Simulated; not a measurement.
# LaHg3, a composed functional: a self-consistent calculation at fixed positions

Program: an electronic-structure code (development build), plane waves with its own PAW datasets. The cell is a known structure type with other elements put in, at an estimated volume, with no exact symmetry. It was generated, and needn't be a real material.

## Input

Lengths are in Å, energies in eV and positions fractional. Keys for the starting density, mixing and convergence are left out.

```yaml
crystal:
  lattice:
    - [4.6761171, 0.05654628, -0.03112766]
    - [0.05654628, 4.66674557, -0.09887114]
    - [-0.03112766, -0.09887114, 4.72068606]
  atoms:
    - { symbol: La, position: [0.939098, 0.983179, 0.96298] }
    - { symbol: Hg, position: [0.049671, 0.446884, 0.543358] }
    - { symbol: Hg, position: [0.472824, 0.972756, 0.437781] }
    - { symbol: Hg, position: [0.588997, 0.528506, 0.867846] }
kpoints:
  mp_grid: { grid: [4, 4, 4], shift: [0.0, 0.0, 0.5] }
magnetization:
  spin_polarized: false
scf:
  occupations: { method: fermi_dirac }
  lower_state_search: "off"
hamiltonian:
  pseudopotentials: { kind: paw }
  xc: { exchange: { pbe: 0.13, rpw86: 0.87 }, correlation: pbe }
basis:
  ecutwfc: 420
```

## Result

- Free energy: -47951.7010 eV per cell, -11987.9253 eV per atom (its zero depends on the PAW datasets)
- Energy extrapolated to zero smearing: -47951.6440 eV per cell
- Valence electrons: 71
- k-points at the start of the run: 32
- Spin: not polarised

Electrons near each atom are the smooth valence density's integral over a sphere (radii in Å: La 1.40, Hg 1.40). The spheres may overlap, only waves up to 11 Å⁻¹ are summed, and the values aren't ionic charges.

| Atom | Electrons |
|---|---|
| La 1 | 8.30 |
| Hg 2 | 18.70 |
| Hg 3 | 18.63 |
| Hg 4 | 18.78 |

Long-wave Fourier components of the smooth valence density, as its integral over the cell times exp(-iG·r), in electrons:

| h k l | d, Å | Re | Im |
|---|---|---|---|
| 0 0 1 | 4.717 | -13.0 | 11.8 |
| 1 0 0 | 4.675 | -7.95 | 3.49 |
| 0 1 0 | 4.663 | -8.45 | 1.08 |
| 0 1 -1 | 3.388 | -4.67 | 21.8 |
| 1 0 -1 | 3.341 | 1.89 | 11.5 |
| 1 1 0 | 3.341 | -12.2 | -11.8 |
| 1 0 1 | 3.300 | -9.07 | 13.8 |
| 1 -1 0 | 3.263 | -7.23 | 4.34 |
| 0 1 1 | 3.249 | -4.35 | -12.8 |
| 1 1 -1 | 2.778 | 26.1 | -7.97 |
| 1 -1 1 | 2.710 | 30.5 | 1.78 |
| 1 1 1 | 2.678 | 32.8 | 7.79 |
| 1 -1 -1 | 2.658 | 27.7 | -18.6 |
| 0 0 2 | 2.359 | 16.5 | 12.6 |

This state isn't known to be the ground state.
